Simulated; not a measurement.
# Zr2Te2Ge2, r2SCAN: a self-consistent calculation at fixed positions

Program: an electronic-structure code (development build), plane waves with its own PAW datasets. The cell is a known structure type with other elements put in, at an estimated volume. It was generated, and needn't be a real material.

## Input

Lengths are in Å, energies in eV and positions fractional. Keys for the starting density, mixing and convergence are left out.

```yaml
crystal:
  lattice:
    - [3.86951, 0.0, 0.0]
    - [0.0, 3.86951, 0.0]
    - [0.0, 0.0, 8.498923]
  atoms:
    - { symbol: Zr, position: [0.0, 0.5, 0.241] }
    - { symbol: Zr, position: [0.5, 0.0, 0.759] }
    - { symbol: Te, position: [0.0, 0.5, 0.62] }
    - { symbol: Te, position: [0.5, 0.0, 0.38] }
    - { symbol: Ge, position: [0.0, 0.0, 0.0] }
    - { symbol: Ge, position: [0.5, 0.5, 0.0] }
kpoints:
  mp_grid: { grid: [5, 5, 2], shift: [0.0, 0.0, 0.0] }
magnetization:
  spin_polarized: false
scf:
  occupations: { method: fermi_dirac }
  lower_state_search: "off"
hamiltonian:
  pseudopotentials: { kind: paw }
  xc: r2scan
basis:
  ecutwfc: 500
```

## Result

- Free energy: -30990.6341 eV per cell, -5165.1057 eV per atom (its zero depends on the PAW datasets)
- Energy extrapolated to zero smearing: -30990.6015 eV per cell
- Valence electrons: 84
- k-points at the start of the run: 12
- Spin: not polarised

Electrons near each atom are the smooth valence density's integral over a sphere (radii in Å: Zr 1.40, Te 1.40, Ge 1.40). The spheres may overlap, only waves up to 11 Å⁻¹ are summed, and the values aren't ionic charges.

| Atom | Electrons |
|---|---|
| Zr 1 | 10.02 |
| Zr 2 | 10.02 |
| Te 3 | 14.30 |
| Te 4 | 14.30 |
| Ge 5 | 13.15 |
| Ge 6 | 13.15 |

Long-wave Fourier components of the smooth valence density, as its integral over the cell times exp(-iG·r), in electrons:

| h k l | d, Å | Re | Im |
|---|---|---|---|
| 0 0 1 | 8.499 | 6.16 | 0.00 |
| 0 0 2 | 4.250 | 8.19 | 0.00 |
| 0 1 1 | 3.522 | 0.00 | -0.72 |
| 0 1 -1 | 3.522 | 0.00 | 0.72 |
| 1 0 1 | 3.522 | 0.00 | 0.72 |
| 1 0 -1 | 3.522 | 0.00 | -0.72 |
| 0 1 2 | 2.861 | 0.00 | 19.3 |
| 0 1 -2 | 2.861 | 0.00 | -19.3 |
| 1 0 2 | 2.861 | 0.00 | -19.3 |
| 1 0 -2 | 2.861 | 0.00 | 19.3 |
| 0 0 3 | 2.833 | 28.1 | 0.00 |
| 1 1 0 | 2.736 | -9.37 | 0.00 |
| 1 -1 0 | 2.736 | -9.37 | 0.00 |
| 1 1 1 | 2.604 | 29.2 | 0.00 |

This state isn't known to be the ground state.
